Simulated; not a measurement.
# Pd4Sb8, a composed functional: a self-consistent calculation at fixed positions

Program: an electronic-structure code (development build), plane waves with its own PAW datasets. The cell is strained, with displaced atoms. It was generated, and needn't be a real material.

## Input

Lengths are in Å, energies in eV and positions fractional. Keys for the starting density, mixing and convergence are left out.

```yaml
crystal:
  lattice:
    - [6.644466, -0.023703, -0.015424]
    - [-0.023703, 6.624862, 0.020946]
    - [-0.015424, 0.020946, 6.659996]
  atoms:
    - { symbol: Pd, position: [0.992888, 0.991065, 0.99494] }
    - { symbol: Pd, position: [0.49134, 0.010815, 0.491477] }
    - { symbol: Pd, position: [0.522328, 0.49731, 0.001376] }
    - { symbol: Pd, position: [0.01836, 0.496469, 0.505695] }
    - { symbol: Sb, position: [0.374927, 0.365484, 0.380472] }
    - { symbol: Sb, position: [0.124904, 0.619287, 0.867845] }
    - { symbol: Sb, position: [0.864945, 0.12136, 0.641137] }
    - { symbol: Sb, position: [0.638091, 0.88262, 0.118481] }
    - { symbol: Sb, position: [0.624009, 0.624828, 0.630224] }
    - { symbol: Sb, position: [0.870909, 0.37722, 0.131068] }
    - { symbol: Sb, position: [0.126764, 0.880613, 0.376646] }
    - { symbol: Sb, position: [0.370472, 0.12573, 0.881848] }
kpoints:
  mp_grid: { grid: [3, 3, 3], shift: [0.0, 0.5, 0.0] }
magnetization:
  spin_polarized: false
scf:
  occupations: { method: gaussian, width: 0.2882 }
  lower_state_search: "off"
hamiltonian:
  pseudopotentials: { kind: paw }
  xc: { exchange: r2scan, correlation: pbe }
basis:
  ecutwfc: 500
```

## Result

- Free energy: -79934.1726 eV per cell, -6661.1810 eV per atom (its zero depends on the PAW datasets)
- Energy extrapolated to zero smearing: -79934.0869 eV per cell
- Valence electrons: 192
- k-points at the start of the run: 14
- Spin: not polarised

Electrons near each atom are the smooth valence density's integral over a sphere (radii in Å: Pd 1.40, Sb 1.40). The spheres may overlap, only waves up to 11 Å⁻¹ are summed, and the values aren't ionic charges.

| Atom | Electrons |
|---|---|
| Pd 1 | 17.41 |
| Pd 2 | 17.37 |
| Pd 3 | 17.35 |
| Pd 4 | 17.35 |
| Sb 5 | 13.08 |
| Sb 6 | 13.04 |
| Sb 7 | 13.04 |
| Sb 8 | 13.07 |
| Sb 9 | 13.01 |
| Sb 10 | 13.05 |
| Sb 11 | 13.03 |
| Sb 12 | 13.03 |

Long-wave Fourier components of the smooth valence density, as its integral over the cell times exp(-iG·r), in electrons:

| h k l | d, Å | Re | Im |
|---|---|---|---|
| 0 0 1 | 6.660 | 0.88 | 1.75 |
| 1 0 0 | 6.644 | 0.13 | 1.36 |
| 0 1 0 | 6.625 | 0.96 | -2.20 |
| 1 0 -1 | 4.715 | 0.93 | 4.97 |
| 0 1 1 | 4.712 | -0.30 | 0.21 |
| 1 -1 0 | 4.708 | 0.66 | -2.98 |
| 1 0 1 | 4.693 | 0.59 | 8.29 |
| 0 1 -1 | 4.682 | 1.97 | 2.96 |
| 1 1 0 | 4.675 | -0.97 | 2.92 |
| 1 -1 -1 | 3.858 | 28.2 | -1.79 |
| 1 -1 1 | 3.830 | 23.2 | -0.75 |
| 1 1 1 | 3.828 | 24.3 | -0.32 |
| 1 1 -1 | 3.824 | 25.7 | -3.11 |
| 0 0 2 | 3.330 | 48.6 | 1.22 |

This state isn't known to be the ground state.
